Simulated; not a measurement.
# V2Cl3O2, PBE: a self-consistent calculation at fixed positions

Program: an electronic-structure code (development build), plane waves with its own PAW datasets. The cell is a crystal's, with a point defect. It was generated, and needn't be a real material.

## Input

Lengths are in Å, energies in eV and positions fractional. Keys for the starting density, mixing and convergence are left out.

```yaml
crystal:
  lattice:
    - [4.169991, 0.011167, 0.03607]
    - [0.009749, 3.589045, -0.026311]
    - [0.075481, -0.063066, 8.854141]
  atoms:
    - { symbol: V, position: [0.034493, 0.527222, 0.118005] }
    - { symbol: V, position: [0.469107, 0.985888, 0.880185] }
    - { symbol: Cl, position: [0.99408, 0.990809, 0.321214] }
    - { symbol: Cl, position: [0.495366, 0.507221, 0.669206] }
    - { symbol: O, position: [0.987994, 0.029329, 0.956888] }
    - { symbol: O, position: [0.495116, 0.516669, 0.060099] }
    - { symbol: Cl, position: [0.047728, 0.434811, 0.564959] }
kpoints:
  mp_grid: { grid: [4, 5, 2], shift: [0.5, 0.0, 0.5] }
magnetization:
  spin_polarized: false
scf:
  occupations: { method: fermi_dirac }
  lower_state_search: "off"
hamiltonian:
  pseudopotentials: { kind: paw }
  xc: pbe
basis:
  ecutwfc: 420
```

## Result

- Free energy: -10197.7101 eV per cell, -1456.8157 eV per atom (its zero depends on the PAW datasets)
- Energy extrapolated to zero smearing: -10197.5100 eV per cell
- Valence electrons: 59
- k-points at the start of the run: 20
- Spin: not polarised

Electrons near each atom are the smooth valence density's integral over a sphere (radii in Å: V 1.40, Cl 1.28, O 0.95). The spheres may overlap, only waves up to 11 Å⁻¹ are summed, and the values aren't ionic charges.

| Atom | Electrons |
|---|---|
| V 1 | 11.86 |
| V 2 | 11.71 |
| Cl 3 | 6.19 |
| Cl 4 | 6.29 |
| O 5 | 5.54 |
| O 6 | 5.55 |
| Cl 7 | 6.29 |

Long-wave Fourier components of the smooth valence density, as its integral over the cell times exp(-iG·r), in electrons:

| h k l | d, Å | Re | Im |
|---|---|---|---|
| 0 0 1 | 8.852 | 16.9 | 1.83 |
| 0 0 2 | 4.426 | 7.52 | -4.78 |
| 1 0 0 | 4.170 | 4.70 | -5.21 |
| 1 0 1 | 3.797 | -3.12 | -17.0 |
| 1 0 -1 | 3.747 | -4.03 | 14.0 |
| 0 1 0 | 3.589 | -3.69 | 0.80 |
| 0 1 -1 | 3.343 | 2.04 | -3.78 |
| 0 1 1 | 3.309 | 5.13 | 8.86 |
| 1 0 2 | 3.061 | 1.35 | -8.52 |
| 1 0 -2 | 3.009 | 4.03 | 6.78 |
| 0 0 3 | 2.951 | 0.33 | 2.89 |
| 0 1 -2 | 2.808 | -2.36 | -28.8 |
| 0 1 2 | 2.768 | -1.52 | 26.0 |
| 1 1 0 | 2.728 | -3.24 | -0.08 |

This state isn't known to be the ground state.
